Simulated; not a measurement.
# P2Rh2Ba, PBE: a self-consistent calculation at fixed positions

Program: an electronic-structure code (development build), plane waves with its own PAW datasets. The cell is a known structure type with other elements put in, at an estimated volume. It was generated, and needn't be a real material.

## Input

Lengths are in Å, energies in eV and positions fractional. Keys for the starting density, mixing and convergence are left out.

```yaml
crystal:
  lattice:
    - [0.0, 3.947681, 0.0]
    - [3.947681, 0.0, 0.0]
    - [1.97384, 1.97384, -6.288677]
  atoms:
    - { symbol: P, position: [0.3523, 0.3523, 0.2954] }
    - { symbol: P, position: [0.6477, 0.6477, 0.7046] }
    - { symbol: Rh, position: [0.75, 0.25, 0.5] }
    - { symbol: Rh, position: [0.25, 0.75, 0.5] }
    - { symbol: Ba, position: [0.0, 0.0, 0.0] }
kpoints:
  mp_grid: { grid: [5, 5, 3], shift: [0.5, 0.5, 0.5] }
magnetization:
  spin_polarized: false
scf:
  occupations: { method: fermi_dirac }
  lower_state_search: "off"
hamiltonian:
  pseudopotentials: { kind: paw }
  xc: pbe
basis:
  ecutwfc: 420
```

## Result

- Free energy: -20271.6913 eV per cell, -4054.3383 eV per atom (its zero depends on the PAW datasets)
- Energy extrapolated to zero smearing: -20271.6412 eV per cell
- Valence electrons: 54
- k-points at the start of the run: 24
- Spin: not polarised

Electrons near each atom are the smooth valence density's integral over a sphere (radii in Å: P 1.39, Rh 1.40, Ba 1.40). The spheres may overlap, only waves up to 11 Å⁻¹ are summed, and the values aren't ionic charges.

| Atom | Electrons |
|---|---|
| P 1 | 4.95 |
| P 2 | 4.95 |
| Rh 3 | 16.59 |
| Rh 4 | 16.59 |
| Ba 5 | 7.40 |

Long-wave Fourier components of the smooth valence density, as its integral over the cell times exp(-iG·r), in electrons:

| h k l | d, Å | Re | Im |
|---|---|---|---|
| 0 0 1 | 6.289 | -25.0 | 0.00 |
| 0 1 0 | 3.767 | 1.67 | 0.00 |
| 0 1 1 | 3.767 | 1.67 | 0.00 |
| 1 0 0 | 3.767 | 1.67 | 0.00 |
| 1 0 1 | 3.767 | 1.67 | 0.00 |
| 0 0 2 | 3.144 | 22.4 | 0.00 |
| 0 1 2 | 2.874 | 6.04 | 0.00 |
| 0 1 -1 | 2.874 | 6.04 | 0.00 |
| 1 0 2 | 2.874 | 6.04 | 0.00 |
| 1 0 -1 | 2.874 | 6.04 | 0.00 |
| 1 -1 0 | 2.791 | -14.1 | 0.00 |
| 1 1 1 | 2.791 | -14.1 | 0.00 |
| 1 1 0 | 2.551 | 20.1 | 0.00 |
| 1 -1 1 | 2.551 | 20.1 | 0.00 |

This state isn't known to be the ground state.
